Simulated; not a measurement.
# OHCl, a composed functional: a self-consistent calculation at fixed positions

Program: an electronic-structure code (development build), plane waves with its own PAW datasets. The system is an isolated atom, molecule or cluster in a periodic box.

## Input

Lengths are in Å, energies in eV and positions fractional. Keys for the starting density, mixing and convergence are left out.

```yaml
crystal:
  lattice:
    - [10.317883, 0.0, 0.0]
    - [0.0, 11.762346, 0.0]
    - [0.0, 0.0, 11.731982]
  atoms:
    - { symbol: O, position: [0.492985773, 0.486796612, 0.433564398] }
    - { symbol: H, position: [0.507014227, 0.567554863, 0.439549915] }
    - { symbol: Cl, position: [0.50056397, 0.432445137, 0.566435602] }
kpoints:
  mp_grid: { grid: [1, 1, 1], shift: [0.0, 0.0, 0.0] }
magnetization:
  spin_polarized: false
scf:
  occupations: { method: fermi_dirac, width: 0.095 }
  lower_state_search: "off"
hamiltonian:
  pseudopotentials: { kind: paw }
  xc: { exchange: { slater: 0.79, rpbe: 0.21 }, correlation: lda }
basis:
  ecutwfc: 420
```

## Result

- Free energy: -1629.6639 eV per cell, -543.2213 eV per atom (its zero depends on the PAW datasets)
- Energy extrapolated to zero smearing: -1629.6639 eV per cell
- Valence electrons: 14
- k-points at the start of the run: 1
- Spin: not polarised

Electrons near each atom are the smooth valence density's integral over a sphere (radii in Å: O 0.95, H 0.66, Cl 1.28). The spheres may overlap, only waves up to 11 Å⁻¹ are summed, and the values aren't ionic charges.

| Atom | Electrons |
|---|---|
| O 1 | 5.81 |
| H 2 | 1.05 |
| Cl 3 | 6.37 |

Long-wave Fourier components of the smooth valence density, as its integral over the cell times exp(-iG·r), in electrons:

| h k l | d, Å | Re | Im |
|---|---|---|---|
| 0 1 0 | 11.762 | -12.8 | -2.98 |
| 0 0 1 | 11.732 | -12.3 | -0.04 |
| 1 0 0 | 10.318 | -13.3 | -0.22 |
| 0 1 1 | 8.306 | 12.2 | 2.91 |
| 0 1 -1 | 8.306 | 10.4 | 2.32 |
| 1 1 0 | 7.757 | 12.2 | 3.01 |
| 1 -1 0 | 7.757 | 12.2 | -2.58 |
| 1 0 1 | 7.748 | 11.6 | 0.31 |
| 1 0 -1 | 7.748 | 11.8 | 0.07 |
| 1 1 1 | 6.470 | -11.5 | -2.99 |
| 1 1 -1 | 6.470 | -10.0 | -2.30 |
| 1 -1 1 | 6.470 | -9.82 | 1.89 |
| 1 -1 -1 | 6.470 | -11.7 | 2.63 |
| 0 2 0 | 5.881 | 9.91 | 4.79 |

This state isn't known to be the ground state.
